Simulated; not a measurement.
# K2Tb2S4, PBE: a self-consistent calculation at fixed positions

Program: an electronic-structure code (development build), plane waves with its own PAW datasets. The cell is strained, with displaced atoms. It was generated, and needn't be a real material.

## Input

Lengths are in Å, energies in eV and positions fractional. Keys for the starting density, mixing and convergence are left out.

```yaml
crystal:
  lattice:
    - [6.31268, 3.430804, -0.06817]
    - [-2.247098, 3.678264, 0.047445]
    - [-2.279728, 1.305872, 7.301411]
  atoms:
    - { symbol: K, position: [0.9978, 0.99443, 0.99906] }
    - { symbol: K, position: [0.499658, 0.487818, 0.999384] }
    - { symbol: Tb, position: [0.251824, 0.250166, 0.503145] }
    - { symbol: Tb, position: [0.736495, 0.759583, 0.493352] }
    - { symbol: S, position: [0.113669, 0.649088, 0.697887] }
    - { symbol: S, position: [0.610798, 0.145075, 0.692209] }
    - { symbol: S, position: [0.378802, 0.869171, 0.289189] }
    - { symbol: S, position: [0.875869, 0.346704, 0.288451] }
kpoints:
  mp_grid: { grid: [3, 5, 3], shift: [0.0, 0.5, 0.0] }
magnetization:
  spin_polarized: false
scf:
  occupations: { method: fermi_dirac }
  lower_state_search: "off"
hamiltonian:
  pseudopotentials: { kind: paw }
  xc: pbe
basis:
  ecutwfc: 420
```

## Result

- Free energy: -26574.9769 eV per cell, -3321.8721 eV per atom (its zero depends on the PAW datasets)
- Energy extrapolated to zero smearing: -26574.1531 eV per cell
- Valence electrons: 80
- k-points at the start of the run: 23
- Spin: not polarised

Electrons near each atom are the smooth valence density's integral over a sphere (radii in Å: K 1.40, Tb 1.40, S 1.32). The spheres may overlap, only waves up to 11 Å⁻¹ are summed, and the values aren't ionic charges.

| Atom | Electrons |
|---|---|
| K 1 | 7.84 |
| K 2 | 7.84 |
| Tb 3 | 16.74 |
| Tb 4 | 16.75 |
| S 5 | 5.29 |
| S 6 | 5.33 |
| S 7 | 5.31 |
| S 8 | 5.29 |

Long-wave Fourier components of the smooth valence density, as its integral over the cell times exp(-iG·r), in electrons:

| h k l | d, Å | Re | Im |
|---|---|---|---|
| 0 0 1 | 7.264 | -24.5 | -0.63 |
| 1 0 0 | 7.059 | -1.74 | 0.03 |
| 1 0 -1 | 5.590 | 0.55 | -0.05 |
| 1 0 1 | 4.660 | 2.69 | 0.17 |
| 0 1 1 | 4.152 | -0.65 | -0.48 |
| 0 1 0 | 4.102 | 1.38 | -0.59 |
| 1 -1 -1 | 3.738 | -12.9 | -2.12 |
| 0 0 2 | 3.632 | 26.3 | -0.50 |
| 1 1 0 | 3.558 | -13.3 | 0.62 |
| 1 -1 0 | 3.536 | 23.8 | 0.53 |
| 2 0 0 | 3.529 | -12.8 | -1.62 |
| 1 0 -2 | 3.496 | 0.19 | 0.01 |
| 1 1 1 | 3.438 | 23.9 | 0.33 |
| 2 0 -1 | 3.426 | 23.7 | 1.52 |

This state isn't known to be the ground state.
